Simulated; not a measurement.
# NY, PBE: a self-consistent calculation at fixed positions

Program: an electronic-structure code (development build), plane waves with its own PAW datasets. The cell matches entry 1538753 of the Crystallography Open Database, at 1.013 times its volume per atom.

## Input

Lengths are in Å, energies in eV and positions fractional. Keys for the starting density, mixing and convergence are left out.

```yaml
crystal:
  lattice:
    - [0.0, 2.457639, 2.457639]
    - [2.457639, 0.0, 2.457639]
    - [2.457639, 2.457639, 0.0]
  atoms:
    - { symbol: "N", position: [0.0, 0.0, 0.0], spin: 0.5 }
    - { symbol: "Y", position: [0.5, 0.5, 0.5], spin: 0.5 }
kpoints:
  mp_grid: { grid: [6, 6, 6], shift: [0.0, 0.0, 0.0] }
magnetization:
  spin_polarized: true
scf:
  occupations: { method: fermi_dirac, width: 0.0691 }
hamiltonian:
  pseudopotentials: { kind: paw }
  xc: pbe
basis:
  ecutwfc: 420
total_charge: -1.0
```

## Result

- Free energy: -4222.3808 eV per cell, -2111.1904 eV per atom (its zero depends on the PAW datasets)
- Energy extrapolated to zero smearing: -4222.3775 eV per cell
- Valence electrons: 17
- k-points at the start of the run: 16
- Spin: collinear, with every site's spin moment under 0.01 μB

Electrons near each atom are the smooth valence density's integral over a sphere (radii in Å: N 1.02, Y 1.40). The spheres may overlap, only waves up to 11 Å⁻¹ are summed, and the values aren't ionic charges.

| Atom | Electrons |
|---|---|
| N 1 | 4.95 |
| Y 2 | 9.46 |

Long-wave Fourier components of the smooth valence density, as its integral over the cell times exp(-iG·r), in electrons:

| h k l | d, Å | Re | Im |
|---|---|---|---|
| 0 0 1 | 2.838 | -1.65 | 0.00 |
| 0 1 0 | 2.838 | -1.65 | 0.00 |
| 1 0 0 | 2.838 | -1.65 | 0.00 |
| 1 1 1 | 2.838 | -1.65 | 0.00 |
| 0 1 1 | 2.458 | 6.95 | 0.00 |
| 1 0 1 | 2.458 | 6.95 | 0.00 |
| 1 1 0 | 2.458 | 6.95 | 0.00 |
| 0 1 -1 | 1.738 | 3.54 | 0.00 |
| 1 0 -1 | 1.738 | 3.54 | 0.00 |
| 1 1 2 | 1.738 | 3.54 | 0.00 |
| 1 2 1 | 1.738 | 3.54 | 0.00 |
| 1 -1 0 | 1.738 | 3.54 | 0.00 |
| 2 1 1 | 1.738 | 3.54 | 0.00 |
| 1 2 2 | 1.482 | -0.22 | 0.00 |

This state isn't known to be the ground state.
